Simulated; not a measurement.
# Sb4Zr4Rh4, r2SCAN: a self-consistent calculation at fixed positions

Program: an electronic-structure code (development build), plane waves with its own PAW datasets. The cell is a known structure type with other elements put in, then strained and with its atoms displaced. It was generated, and needn't be a real material.

## Input

Lengths are in Å, energies in eV and positions fractional. Keys for the starting density, mixing and convergence are left out.

```yaml
crystal:
  lattice:
    - [6.832618, 0.0691, 0.004773]
    - [0.043494, 4.347457, -0.041971]
    - [0.005512, -0.077014, 7.784974]
  atoms:
    - { symbol: Sb, position: [0.263551, 0.217939, 0.095424] }
    - { symbol: Sb, position: [0.255297, 0.75945, 0.620234] }
    - { symbol: Sb, position: [0.764526, 0.276131, 0.383872] }
    - { symbol: Sb, position: [0.74577, 0.772424, 0.898767] }
    - { symbol: Zr, position: [0.498116, 0.223705, 0.699266] }
    - { symbol: Zr, position: [0.954636, 0.747987, 0.18858] }
    - { symbol: Zr, position: [0.011136, 0.255823, 0.806435] }
    - { symbol: Zr, position: [0.461114, 0.751252, 0.284867] }
    - { symbol: Rh, position: [0.624539, 0.284677, 0.082471] }
    - { symbol: Rh, position: [0.840933, 0.717273, 0.571986] }
    - { symbol: Rh, position: [0.151879, 0.274724, 0.430633] }
    - { symbol: Rh, position: [0.345836, 0.749095, 0.925856] }
kpoints:
  mp_grid: { grid: [3, 4, 3], shift: [0.0, 0.0, 0.5] }
magnetization:
  spin_polarized: false
scf:
  occupations: { method: gaussian, width: 0.0136 }
  lower_state_search: "off"
hamiltonian:
  pseudopotentials: { kind: paw }
  xc: r2scan
basis:
  ecutwfc: 500
```

## Result

- Free energy: -68446.5640 eV per cell, -5703.8803 eV per atom (its zero depends on the PAW datasets)
- Energy extrapolated to zero smearing: -68446.5640 eV per cell
- Valence electrons: 176
- k-points at the start of the run: 19
- Spin: not polarised

Electrons near each atom are the smooth valence density's integral over a sphere (radii in Å: Sb 1.40, Zr 1.40, Rh 1.40). The spheres may overlap, only waves up to 11 Å⁻¹ are summed, and the values aren't ionic charges.

| Atom | Electrons |
|---|---|
| Sb 1 | 13.56 |
| Sb 2 | 13.52 |
| Sb 3 | 13.50 |
| Sb 4 | 13.48 |
| Zr 5 | 9.98 |
| Zr 6 | 9.99 |
| Zr 7 | 9.95 |
| Zr 8 | 9.96 |
| Rh 9 | 16.57 |
| Rh 10 | 16.39 |
| Rh 11 | 16.34 |
| Rh 12 | 16.61 |

Long-wave Fourier components of the smooth valence density, as the integral over the cell of the density times exp(-iG·r), in electrons:

| h k l | d, Å | Re | Im |
|---|---|---|---|
| 0 0 1 | 7.784 | 3.45 | 0.00 |
| 1 0 0 | 6.832 | -3.25 | -1.90 |
| 1 0 1 | 5.139 | -17.8 | -0.13 |
| 1 0 -1 | 5.130 | -24.5 | -2.23 |
| 0 1 0 | 4.346 | -4.20 | 0.57 |
| 0 0 2 | 3.892 | 15.1 | -2.48 |
| 0 1 -1 | 3.827 | 25.6 | -1.62 |
| 0 1 1 | 3.764 | -15.7 | 4.88 |
| 1 1 0 | 3.701 | -4.81 | -5.19 |
| 1 -1 0 | 3.634 | -0.34 | -5.58 |
| 2 0 0 | 3.416 | -26.9 | 8.48 |
| 1 0 2 | 3.384 | -3.89 | 3.68 |
| 1 0 -2 | 3.379 | 6.77 | -6.14 |
| 1 1 -1 | 3.363 | 6.64 | 4.82 |

This state isn't known to be the ground state.
